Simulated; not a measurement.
# Cl12Pd2Al2, r2SCAN: a self-consistent calculation at fixed positions

Program: an electronic-structure code (development build), plane waves with its own PAW datasets. The cell is a known structure type with other elements put in, at an estimated volume. It was generated, and needn't be a real material.

## Input

Lengths are in Å, energies in eV and positions fractional. Keys for the starting density, mixing and convergence are left out.

```yaml
crystal:
  lattice:
    - [6.52908245, 0.0, 0.0]
    - [0.0, 10.39746995, 0.0]
    - [-0.91176043, 0.0, 5.69228422]
  atoms:
    - { symbol: Cl, position: [0.982, 0.375, 0.792] }
    - { symbol: Cl, position: [0.018, 0.875, 0.208] }
    - { symbol: Cl, position: [0.484, 0.091, 0.23] }
    - { symbol: Cl, position: [0.516, 0.591, 0.77] }
    - { symbol: Cl, position: [0.672, 0.467, 0.309] }
    - { symbol: Cl, position: [0.328, 0.967, 0.691] }
    - { symbol: Pd, position: [0.191, 0.25, 0.007] }
    - { symbol: Pd, position: [0.809, 0.75, 0.993] }
    - { symbol: Cl, position: [0.457, 0.269, 0.691] }
    - { symbol: Cl, position: [0.543, 0.769, 0.309] }
    - { symbol: Cl, position: [0.808, 0.045, 0.694] }
    - { symbol: Cl, position: [0.192, 0.545, 0.306] }
    - { symbol: Al, position: [0.522, 0.093, 0.595] }
    - { symbol: Al, position: [0.478, 0.593, 0.405] }
    - { symbol: Cl, position: [0.993, 0.211, 0.266] }
    - { symbol: Cl, position: [0.007, 0.711, 0.734] }
kpoints:
  mp_grid: { grid: [3, 2, 3], shift: [0.5, 0.5, 0.5] }
magnetization:
  spin_polarized: false
scf:
  occupations: { method: gaussian, width: 0.0306 }
  lower_state_search: "off"
hamiltonian:
  pseudopotentials: { kind: paw }
  xc: r2scan
basis:
  ecutwfc: 500
```

## Result

- Free energy: -28067.7242 eV per cell, -1754.2328 eV per atom (its zero depends on the PAW datasets)
- Energy extrapolated to zero smearing: -28067.7195 eV per cell
- Valence electrons: 126
- k-points at the start of the run: 5
- Spin: not polarised

Electrons near each atom are the smooth valence density's integral over a sphere (radii in Å: Cl 1.28, Pd 1.40, Al 1.40). The spheres may overlap, only waves up to 11 Å⁻¹ are summed, and the values aren't ionic charges.

| Atom | Electrons |
|---|---|
| Cl 1 | 6.19 |
| Cl 2 | 6.19 |
| Cl 3 | 6.30 |
| Cl 4 | 6.30 |
| Cl 5 | 6.37 |
| Cl 6 | 6.37 |
| Pd 7 | 17.26 |
| Pd 8 | 17.26 |
| Cl 9 | 6.35 |
| Cl 10 | 6.35 |
| Cl 11 | 6.39 |
| Cl 12 | 6.39 |
| Al 13 | 3.96 |
| Al 14 | 3.96 |
| Cl 15 | 6.17 |
| Cl 16 | 6.17 |

Long-wave Fourier components of the smooth valence density, as its integral over the cell times exp(-iG·r), in electrons:

| h k l | d, Å | Re | Im |
|---|---|---|---|
| 1 0 0 | 6.447 | 6.65 | 0.00 |
| 0 0 1 | 5.692 | 19.1 | 0.00 |
| 1 1 0 | 5.479 | -25.6 | -0.57 |
| 1 -1 0 | 5.479 | 25.6 | -0.57 |
| 0 2 0 | 5.199 | -25.2 | -6.09 |
| 0 1 1 | 4.993 | 1.55 | 1.16 |
| 0 1 -1 | 4.993 | -1.55 | -1.16 |
| 1 0 -1 | 4.647 | 18.6 | 0.00 |
| 1 1 -1 | 4.243 | -21.0 | 1.39 |
| 1 -1 -1 | 4.243 | 21.0 | 1.39 |
| 1 2 0 | 4.047 | -15.5 | 9.74 |
| 1 -2 0 | 4.047 | -15.5 | -9.74 |
| 1 0 1 | 3.967 | 14.7 | 0.00 |
| 0 2 1 | 3.839 | -28.8 | 2.87 |

This state isn't known to be the ground state.
